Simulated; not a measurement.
# O6Tb2H6, PBE: a self-consistent calculation at fixed positions

Program: an electronic-structure code (development build), plane waves with its own PAW datasets. The cell is strained, with displaced atoms. It was generated, and needn't be a real material.

## Input

Lengths are in Å, energies in eV and positions fractional. Keys for the starting density, mixing and convergence are left out.

```yaml
crystal:
  lattice:
    - [6.473591, 0.102369, 0.071676]
    - [-3.148141, 5.266618, -0.069962]
    - [0.040906, -0.022488, 3.609852]
  atoms:
    - { symbol: O, position: [0.406167, 0.313463, 0.233792] }
    - { symbol: O, position: [0.084519, 0.393258, 0.759981] }
    - { symbol: O, position: [0.692956, 0.094261, 0.227254] }
    - { symbol: O, position: [0.611222, 0.683388, 0.773202] }
    - { symbol: O, position: [0.914043, 0.597907, 0.242745] }
    - { symbol: O, position: [0.326142, 0.933158, 0.760152] }
    - { symbol: Tb, position: [0.322836, 0.653907, 0.233174] }
    - { symbol: Tb, position: [0.665046, 0.340957, 0.768278] }
    - { symbol: H, position: [0.272875, 0.144877, 0.263486] }
    - { symbol: H, position: [0.130613, 0.269334, 0.779705] }
    - { symbol: H, position: [0.843616, 0.118505, 0.253387] }
    - { symbol: H, position: [0.710715, 0.845516, 0.747902] }
    - { symbol: H, position: [0.864352, 0.726026, 0.257537] }
    - { symbol: H, position: [0.130516, 0.861813, 0.747211] }
kpoints:
  mp_grid: { grid: [3, 4, 5], shift: [0.0, 0.0, 0.5] }
magnetization:
  spin_polarized: false
scf:
  occupations: { method: fermi_dirac }
  lower_state_search: "off"
hamiltonian:
  pseudopotentials: { kind: paw }
  xc: pbe
basis:
  ecutwfc: 420
```

## Result

- Free energy: -23385.9675 eV per cell, -1670.4263 eV per atom (its zero depends on the PAW datasets)
- Energy extrapolated to zero smearing: -23385.1705 eV per cell
- Valence electrons: 80
- k-points at the start of the run: 31
- Spin: not polarised

Electrons near each atom are the smooth valence density's integral over a sphere (radii in Å: O 0.95, Tb 1.40, H 0.66). The spheres may overlap, only waves up to 11 Å⁻¹ are summed, and the values aren't ionic charges.

| Atom | Electrons |
|---|---|
| O 1 | 5.87 |
| O 2 | 5.87 |
| O 3 | 5.90 |
| O 4 | 5.95 |
| O 5 | 5.83 |
| O 6 | 5.72 |
| Tb 7 | 16.77 |
| Tb 8 | 16.85 |
| H 9 | 1.06 |
| H 10 | 1.11 |
| H 11 | 1.21 |
| H 12 | 1.32 |
| H 13 | 1.02 |
| H 14 | 0.76 |

Long-wave Fourier components of the smooth valence density, as its integral over the cell times exp(-iG·r), in electrons:

| h k l | d, Å | Re | Im |
|---|---|---|---|
| 1 0 0 | 5.609 | -17.4 | 0.34 |
| 1 -1 0 | 5.448 | -16.6 | -1.05 |
| 0 1 0 | 5.315 | -19.4 | -1.33 |
| 0 0 1 | 3.609 | 5.70 | -0.02 |
| 2 -1 0 | 3.235 | 13.4 | 2.45 |
| 1 1 0 | 3.152 | 12.4 | 1.03 |
| 1 -2 0 | 3.066 | 12.3 | -0.84 |
| 1 0 1 | 3.053 | -14.4 | -0.43 |
| 1 -1 1 | 3.045 | 11.4 | 1.42 |
| 1 0 -1 | 3.018 | 10.3 | 1.39 |
| 0 1 -1 | 3.004 | -12.9 | -1.01 |
| 1 -1 -1 | 2.974 | -13.4 | -0.77 |
| 0 1 1 | 2.968 | 9.84 | 0.39 |
| 2 0 0 | 2.804 | -12.6 | -0.59 |

This state isn't known to be the ground state.
